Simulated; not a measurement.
# Se2LaCs, PBE: a self-consistent calculation at fixed positions

Program: an electronic-structure code (development build), plane waves with its own PAW datasets. The cell is a known structure type with other elements put in, then strained and with its atoms displaced. It was generated, and needn't be a real material.

## Input

Lengths are in Å, energies in eV and positions fractional. Keys for the starting density, mixing and convergence are left out.

```yaml
crystal:
  lattice:
    - [4.491169, -0.086251, 0.034491]
    - [-2.32028, 3.812671, -0.006089]
    - [0.111313, -2.490051, 8.098552]
  atoms:
    - { symbol: Se, position: [0.214514, 0.47339, 0.694342] }
    - { symbol: Se, position: [0.763817, 0.538995, 0.29597] }
    - { symbol: La, position: [0.511253, 0.017225, 0.492748] }
    - { symbol: Cs, position: [0.013249, 0.001216, 0.998845] }
kpoints:
  mp_grid: { grid: [5, 5, 3], shift: [0.5, 0.0, 0.0] }
magnetization:
  spin_polarized: false
scf:
  occupations: { method: fermi_dirac }
  lower_state_search: "off"
hamiltonian:
  pseudopotentials: { kind: paw }
  xc: pbe
basis:
  ecutwfc: 420
```

## Result

- Free energy: -22866.1167 eV per cell, -5716.5292 eV per atom (its zero depends on the PAW datasets)
- Energy extrapolated to zero smearing: -22866.1167 eV per cell
- Valence electrons: 52
- k-points at the start of the run: 38
- Spin: not polarised

Electrons near each atom are the smooth valence density's integral over a sphere (radii in Å: Se 1.40, La 1.40, Cs 1.40). The spheres may overlap, only waves up to 11 Å⁻¹ are summed, and the values aren't ionic charges.

| Atom | Electrons |
|---|---|
| Se 1 | 15.10 |
| Se 2 | 15.11 |
| La 3 | 8.17 |
| Cs 4 | 6.72 |

Long-wave Fourier components of the smooth valence density, as its integral over the cell times exp(-iG·r), in electrons:

| h k l | d, Å | Re | Im |
|---|---|---|---|
| 0 0 1 | 8.105 | -11.3 | -0.65 |
| 0 0 2 | 4.053 | -10.0 | -0.65 |
| 1 -1 0 | 3.868 | 0.15 | -0.41 |
| 1 0 0 | 3.755 | 2.76 | 0.30 |
| 1 -1 1 | 3.745 | -14.0 | -3.14 |
| 0 1 -1 | 3.719 | 1.79 | 0.57 |
| 0 1 0 | 3.605 | -14.6 | 0.33 |
| 1 0 -1 | 3.603 | -14.8 | -1.90 |
| 1 -1 -1 | 3.281 | 29.7 | 1.33 |
| 1 0 1 | 3.241 | 28.4 | 1.64 |
| 0 1 -2 | 3.193 | 28.3 | -3.01 |
| 1 -1 2 | 3.069 | 11.2 | 1.34 |
| 0 1 1 | 2.987 | 9.93 | 0.17 |
| 1 0 -2 | 2.967 | 9.13 | 0.43 |

This state isn't known to be the ground state.
